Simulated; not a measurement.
# Lu2Zn2, r2SCAN0: a self-consistent calculation at fixed positions

Program: an electronic-structure code (development build), plane waves with its own PAW datasets. The cell is strained, with displaced atoms. It was generated, and needn't be a real material.

## Input

Lengths are in Å, energies in eV and positions fractional. Keys for the starting density, mixing and convergence are left out.

```yaml
crystal:
  lattice:
    - [3.50426, -0.13408, -3.345729]
    - [-0.076609, 3.452096, 0.05747]
    - [3.519886, -0.019139, 3.361355]
  atoms:
    - { symbol: Lu, position: [0.999315, 0.981189, 0.006238] }
    - { symbol: Lu, position: [0.484479, 0.029124, 0.528595] }
    - { symbol: Zn, position: [0.997619, 0.495711, 0.504972] }
    - { symbol: Zn, position: [0.525926, 0.52778, 0.99812] }
kpoints:
  mp_grid: { grid: [2, 3, 2], shift: [0, 0, 0] }
magnetization:
  spin_polarized: false
scf:
  occupations: { method: cold, width: 0.0343 }
hamiltonian:
  pseudopotentials: { kind: paw }
  xc: r2scan0
basis:
  ecutwfc: 500
```

## Result

The hybrid ran on the mesh above. Its free energy and density were then corrected to a 4×5×4 mesh, by adding the change that an r2SCAN run showed between the two meshes.

- Free energy: -36127.5833 eV per cell, -9031.8958 eV per atom (its zero depends on the PAW datasets)
- Valence electrons: 74
- k-points at the start of the run: 8
- Spin: not polarised

Electrons near each atom are the smooth valence density's integral over a sphere (radii in Å: Lu 1.40, Zn 1.40). The spheres may overlap, only waves up to 11 Å⁻¹ are summed, and the values aren't ionic charges.

| Atom | Electrons |
|---|---|
| Lu 1 | 22.86 |
| Lu 2 | 22.84 |
| Zn 3 | 11.40 |
| Zn 4 | 11.42 |

Long-wave Fourier components of the smooth valence density, as its integral over the cell times exp(-iG·r), in electrons:

| h k l | d, Å | Re | Im |
|---|---|---|---|
| 0 0 1 | 4.862 | 0.33 | 3.41 |
| 1 0 0 | 4.834 | 0.24 | -0.12 |
| 1 0 1 | 3.510 | 18.9 | -0.64 |
| 0 1 0 | 3.448 | 18.3 | 0.17 |
| 1 0 -1 | 3.352 | 17.8 | 6.96 |
| 1 -1 0 | 2.883 | 0.54 | -6.31 |
| 0 1 -1 | 2.821 | -0.07 | 4.65 |
| 0 1 1 | 2.805 | 1.12 | 8.40 |
| 1 1 0 | 2.737 | -0.52 | 0.37 |
| 1 -1 1 | 2.516 | 45.4 | -0.94 |
| 1 -1 -1 | 2.445 | 43.2 | 5.66 |
| 0 0 2 | 2.431 | 43.6 | -6.68 |
| 2 0 0 | 2.417 | 43.7 | 0.84 |
| 1 1 1 | 2.407 | 43.2 | -4.92 |

This state isn't known to be the ground state.
